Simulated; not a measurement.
# Au6S6, a composed functional: a self-consistent calculation at fixed positions

Program: an electronic-structure code (development build), plane waves with its own PAW datasets. The cell is a slab in vacuum. It was generated, and needn't be a real material.

## Input

Lengths are in Å, energies in eV and positions fractional. Keys for the starting density, mixing and convergence are left out.

```yaml
crystal:
  lattice:
    - [4.1083, 0.0, 0.0]
    - [-0.156504, -17.671696, 0.0]
    - [0.0, 0.0, 11.003812]
  atoms:
    - { symbol: Au, position: [0.088989, 0.099826, 0.167719] }
    - { symbol: Au, position: [0.573243, 0.607735, 0.062844] }
    - { symbol: Au, position: [0.103599, 0.393551, 0.167138] }
    - { symbol: Au, position: [0.588351, 0.888656, 0.055352] }
    - { symbol: Au, position: [0.084339, 0.752175, 0.169616] }
    - { symbol: Au, position: [0.563803, 0.250195, 0.053824] }
    - { symbol: S, position: [0.573742, 0.061508, 0.282464] }
    - { symbol: S, position: [0.59187, 0.559581, 0.280341] }
    - { symbol: S, position: [0.603936, 0.433238, 0.279144] }
    - { symbol: S, position: [0.600869, 0.935695, 0.265828] }
    - { symbol: S, position: [0.072199, 0.252486, 0.16293] }
    - { symbol: S, position: [0.569305, 0.745303, 0.061016] }
kpoints:
  mp_grid: { grid: [5, 1, 1], shift: [0.5, 0.5, 0.0] }
magnetization:
  spin_polarized: false
scf:
  occupations: { method: fermi_dirac }
  lower_state_search: "off"
hamiltonian:
  pseudopotentials: { kind: paw }
  xc: { exchange: rpbe, correlation: none }
basis:
  ecutwfc: 420
```

## Result

- Free energy: -83517.6887 eV per cell, -6959.8074 eV per atom (its zero depends on the PAW datasets)
- Energy extrapolated to zero smearing: -83517.5848 eV per cell
- Valence electrons: 150
- k-points at the start of the run: 3
- Spin: not polarised

Electrons near each atom are the smooth valence density's integral over a sphere (radii in Å: Au 1.40, S 1.32). The spheres may overlap, only waves up to 11 Å⁻¹ are summed, and the values aren't ionic charges.

| Atom | Electrons |
|---|---|
| Au 1 | 17.67 |
| Au 2 | 17.67 |
| Au 3 | 17.72 |
| Au 4 | 17.66 |
| Au 5 | 17.76 |
| Au 6 | 17.76 |
| S 7 | 5.19 |
| S 8 | 5.08 |
| S 9 | 5.20 |
| S 10 | 5.11 |
| S 11 | 5.35 |
| S 12 | 5.40 |

Long-wave Fourier components of the smooth valence density, as its integral over the cell times exp(-iG·r), in electrons:

| h k l | d, Å | Re | Im |
|---|---|---|---|
| 0 1 0 | 17.672 | 0.17 | 1.06 |
| 0 0 1 | 11.004 | 82.3 | -95.9 |
| 0 1 1 | 9.341 | -3.08 | 4.89 |
| 0 1 -1 | 9.341 | 3.97 | 4.58 |
| 0 2 0 | 8.836 | -14.7 | 1.41 |
| 0 2 1 | 6.890 | -23.0 | 3.37 |
| 0 2 -1 | 6.890 | -24.1 | -1.26 |
| 0 3 0 | 5.891 | 1.03 | -1.54 |
| 0 0 2 | 5.502 | -4.67 | -75.0 |
| 0 1 2 | 5.253 | 0.11 | 9.24 |
| 0 1 -2 | 5.253 | -0.14 | 9.01 |
| 0 3 1 | 5.193 | -21.5 | 15.9 |
| 0 3 -1 | 5.193 | 22.0 | 18.8 |
| 0 2 2 | 4.670 | -15.6 | 22.0 |

This state isn't known to be the ground state.
